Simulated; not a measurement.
# Al2AuSe4, r2SCAN: a self-consistent calculation at fixed positions

Program: an electronic-structure code (development build), plane waves with its own PAW datasets. The cell is a known structure type with other elements put in, then strained and with its atoms displaced. It was generated, and needn't be a real material.

## Input

Lengths are in Å, energies in eV and positions fractional. Keys for the starting density, mixing and convergence are left out.

```yaml
crystal:
  lattice:
    - [0.091065, 5.491411, 0.016871]
    - [5.723584, 0.091065, 0.088918]
    - [2.823672, 2.775366, -5.297445]
  atoms:
    - { symbol: Al, position: [0.727386, 0.281936, 0.48393] }
    - { symbol: Au, position: [0.027851, 0.97765, 0.003822] }
    - { symbol: Se, position: [0.410876, 0.448763, 0.722661] }
    - { symbol: Se, position: [0.530315, 0.10801, 0.303165] }
    - { symbol: Se, position: [0.873002, 0.837005, 0.712112] }
    - { symbol: Se, position: [0.140257, 0.635939, 0.287395] }
    - { symbol: Al, position: [0.481337, 0.506104, 0.0036] }
kpoints:
  mp_grid: { grid: [4, 4, 4], shift: [0.0, 0.5, 0.5] }
magnetization:
  spin_polarized: false
scf:
  occupations: { method: fermi_dirac, width: 0.0168 }
  lower_state_search: "off"
hamiltonian:
  pseudopotentials: { kind: paw }
  xc: r2scan
basis:
  ecutwfc: 500
```

## Result

- Free energy: -36160.0051 eV per cell, -5165.7150 eV per atom (its zero depends on the PAW datasets)
- Energy extrapolated to zero smearing: -36159.9997 eV per cell
- Valence electrons: 89
- k-points at the start of the run: 32
- Spin: not polarised

Electrons near each atom are the smooth valence density's integral over a sphere (radii in Å: Al 1.40, Au 1.40, Se 1.40). The spheres may overlap, only waves up to 11 Å⁻¹ are summed, and the values aren't ionic charges.

| Atom | Electrons |
|---|---|
| Al 1 | 2.09 |
| Au 2 | 17.79 |
| Se 3 | 15.26 |
| Se 4 | 15.07 |
| Se 5 | 15.03 |
| Se 6 | 15.21 |
| Al 7 | 2.48 |

Long-wave Fourier components of the smooth valence density, as its integral over the cell times exp(-iG·r), in electrons:

| h k l | d, Å | Re | Im |
|---|---|---|---|
| 0 0 1 | 5.348 | 2.65 | 0.03 |
| 0 1 0 | 5.110 | 9.60 | 9.93 |
| 0 1 1 | 4.980 | 8.17 | -5.42 |
| 1 0 0 | 4.894 | 6.86 | -6.83 |
| 1 0 1 | 4.873 | 6.16 | -2.02 |
| 1 1 1 | 4.026 | 15.7 | -0.88 |
| 1 -1 0 | 3.898 | 14.3 | -9.99 |
| 1 1 0 | 3.257 | 12.6 | 39.7 |
| 1 1 2 | 3.178 | 10.7 | -40.5 |
| 1 -1 1 | 3.176 | 9.23 | 39.9 |
| 1 -1 -1 | 3.124 | 18.8 | -43.0 |
| 0 1 -1 | 3.069 | 15.0 | 6.99 |
| 1 0 -1 | 2.997 | 20.9 | -3.36 |
| 0 1 2 | 2.984 | 19.3 | -3.29 |

This state isn't known to be the ground state.
